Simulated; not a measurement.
# Mn8Si8, PBEsol: a self-consistent calculation at fixed positions

Program: an electronic-structure code (development build), plane waves with its own PAW datasets. The cell is a slab in vacuum. It was generated, and needn't be a real material.

## Input

Lengths are in Å, energies in eV and positions fractional. Keys for the starting density, mixing and convergence are left out.

```yaml
crystal:
  lattice:
    - [6.433363, 0.0, 0.0]
    - [0.146823, 4.650085, 0.0]
    - [0.0, 0.0, 17.250935]
  atoms:
    - { symbol: Mn, position: [0.93557, 0.119223, 0.074563] }
    - { symbol: Mn, position: [0.446534, 0.10328, 0.262075] }
    - { symbol: Mn, position: [0.556855, 0.355608, 0.116065] }
    - { symbol: Mn, position: [0.054376, 0.34167, 0.302778] }
    - { symbol: Mn, position: [0.919048, 0.609153, 0.170214] }
    - { symbol: Mn, position: [0.418087, 0.595055, 0.354688] }
    - { symbol: Mn, position: [0.296257, 0.84886, 0.124388] }
    - { symbol: Mn, position: [0.80066, 0.823605, 0.311893] }
    - { symbol: Si, position: [0.642805, 0.846201, 0.073315] }
    - { symbol: Si, position: [0.150131, 0.819428, 0.260303] }
    - { symbol: Si, position: [0.045688, 0.663352, 0.036934] }
    - { symbol: Si, position: [0.559168, 0.635319, 0.228198] }
    - { symbol: Si, position: [0.18942, 0.336358, 0.167271] }
    - { symbol: Si, position: [0.729849, 0.314137, 0.354549] }
    - { symbol: Si, position: [0.300594, 0.1551, 0.017559] }
    - { symbol: Si, position: [0.793837, 0.127758, 0.199435] }
kpoints:
  mp_grid: { grid: [3, 4, 1], shift: [0.0, 0.0, 0.0] }
magnetization:
  spin_polarized: false
scf:
  occupations: { method: fermi_dirac, width: 0.1264 }
  lower_state_search: "off"
hamiltonian:
  pseudopotentials: { kind: paw }
  xc: pbesol
basis:
  ecutwfc: 420
```

## Result

- Free energy: -35917.6397 eV per cell, -2244.8525 eV per atom (its zero depends on the PAW datasets)
- Energy extrapolated to zero smearing: -35916.9586 eV per cell
- Valence electrons: 152
- k-points at the start of the run: 7
- Spin: not polarised

Electrons near each atom are the smooth valence density's integral over a sphere (radii in Å: Mn 1.40, Si 1.40). The spheres may overlap, only waves up to 11 Å⁻¹ are summed, and the values aren't ionic charges.

| Atom | Electrons |
|---|---|
| Mn 1 | 14.90 |
| Mn 2 | 14.81 |
| Mn 3 | 14.88 |
| Mn 4 | 14.68 |
| Mn 5 | 15.20 |
| Mn 6 | 14.38 |
| Mn 7 | 14.99 |
| Mn 8 | 14.81 |
| Si 9 | 3.49 |
| Si 10 | 3.74 |
| Si 11 | 3.36 |
| Si 12 | 3.87 |
| Si 13 | 3.91 |
| Si 14 | 3.50 |
| Si 15 | 3.18 |
| Si 16 | 3.85 |

Long-wave Fourier components of the smooth valence density, as its integral over the cell times exp(-iG·r), in electrons:

| h k l | d, Å | Re | Im |
|---|---|---|---|
| 0 0 1 | 17.251 | 33.3 | -115 |
| 0 0 2 | 8.626 | -40.3 | -24.4 |
| 1 0 0 | 6.430 | 0.81 | 1.41 |
| 1 0 1 | 6.025 | 9.58 | 0.88 |
| 1 0 -1 | 6.025 | 5.73 | -1.31 |
| 0 0 3 | 5.750 | 12.8 | -11.9 |
| 1 0 2 | 5.155 | 2.85 | -7.65 |
| 1 0 -2 | 5.155 | 1.90 | 4.68 |
| 0 1 0 | 4.650 | -2.19 | -0.15 |
| 0 1 1 | 4.490 | 12.1 | -2.71 |
| 0 1 -1 | 4.490 | 7.90 | -11.1 |
| 0 0 4 | 4.313 | -25.0 | -39.2 |
| 1 0 3 | 4.286 | 1.08 | 3.12 |
| 1 0 -3 | 4.286 | 1.24 | -1.21 |

This state isn't known to be the ground state.
